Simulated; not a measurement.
# Ir6Hf2B8, a composed functional: a self-consistent calculation at fixed positions

Program: an electronic-structure code (development build), plane waves with its own PAW datasets. The cell is a slab in vacuum. It was generated, and needn't be a real material.

## Input

Lengths are in Å, energies in eV and positions fractional. Keys for the starting density, mixing and convergence are left out.

```yaml
crystal:
  lattice:
    - [8.369536, 0.0, 0.0]
    - [-1.954985, 8.10079, 0.0]
    - [0.0, 0.0, 19.21457102]
  atoms:
    - { symbol: Ir, position: [0.961145, 0.701941, 0.44323078] }
    - { symbol: Ir, position: [0.249553, 0.923873, 0.44237261] }
    - { symbol: Ir, position: [0.331611, 0.278287, 0.45051488] }
    - { symbol: Ir, position: [0.251618, 0.523494, 0.53746409] }
    - { symbol: Ir, position: [0.961617, 0.261504, 0.55762739] }
    - { symbol: Ir, position: [0.892304, 0.936315, 0.53976815] }
    - { symbol: Hf, position: [0.716055, 0.401293, 0.45783523] }
    - { symbol: Hf, position: [0.509546, 0.848448, 0.52439419] }
    - { symbol: B, position: [0.110476, 0.1382, 0.50287979] }
    - { symbol: B, position: [0.235221, 0.235213, 0.55455215] }
    - { symbol: B, position: [0.745849, 0.6971, 0.51221145] }
    - { symbol: B, position: [0.207873, 0.718326, 0.51410845] }
    - { symbol: B, position: [0.510268, 0.085959, 0.46702247] }
    - { symbol: B, position: [0.469878, 0.503324, 0.48760007] }
    - { symbol: B, position: [0.052883, 0.484851, 0.48769654] }
    - { symbol: B, position: [0.722196, 0.093701, 0.5300562] }
kpoints:
  mp_grid: { grid: [3, 3, 1], shift: [0.0, 0.0, 0.0] }
magnetization:
  spin_polarized: false
scf:
  occupations: { method: fermi_dirac }
  lower_state_search: "off"
hamiltonian:
  pseudopotentials: { kind: paw }
  xc: { exchange: pbe, correlation: lda }
efield:
  axis: 3
  dipole_correction: true
basis:
  ecutwfc: 420
```

## Result

- Free energy: -105028.1594 eV per cell, -6564.2600 eV per atom (its zero depends on the PAW datasets)
- Energy extrapolated to zero smearing: -105027.9417 eV per cell
- Valence electrons: 178
- k-points at the start of the run: 5
- Spin: not polarised

Electrons near each atom are the smooth valence density's integral over a sphere (radii in Å: Ir 1.40, Hf 1.40, B 1.15). The spheres may overlap, only waves up to 11 Å⁻¹ are summed, and the values aren't ionic charges.

| Atom | Electrons |
|---|---|
| Ir 1 | 15.85 |
| Ir 2 | 15.83 |
| Ir 3 | 16.00 |
| Ir 4 | 16.59 |
| Ir 5 | 15.99 |
| Ir 6 | 15.92 |
| Hf 7 | 23.67 |
| Hf 8 | 23.88 |
| B 9 | 3.22 |
| B 10 | 2.94 |
| B 11 | 2.63 |
| B 12 | 3.29 |
| B 13 | 2.57 |
| B 14 | 2.79 |
| B 15 | 3.01 |
| B 16 | 2.71 |

Long-wave Fourier components of the smooth valence density, as its integral over the cell times exp(-iG·r), in electrons:

| h k l | d, Å | Re | Im |
|---|---|---|---|
| 0 0 1 | 19.215 | -169 | -4.68 |
| 0 0 2 | 9.607 | 143 | 8.08 |
| 1 0 0 | 8.136 | 5.41 | -5.44 |
| 0 1 0 | 8.101 | -1.59 | 2.66 |
| 1 0 1 | 7.492 | -5.98 | 8.43 |
| 1 0 -1 | 7.492 | -1.59 | 0.94 |
| 0 1 1 | 7.465 | 2.04 | 1.44 |
| 0 1 -1 | 7.465 | 1.07 | -7.77 |
| 1 -1 0 | 6.561 | -6.28 | 0.14 |
| 0 0 3 | 6.405 | -107 | -9.34 |
| 1 -1 1 | 6.210 | -23.4 | 0.20 |
| 1 -1 -1 | 6.210 | 35.7 | -2.58 |
| 1 0 2 | 6.209 | 2.98 | -9.30 |
| 1 0 -2 | 6.209 | -4.16 | 3.97 |

This state isn't known to be the ground state.
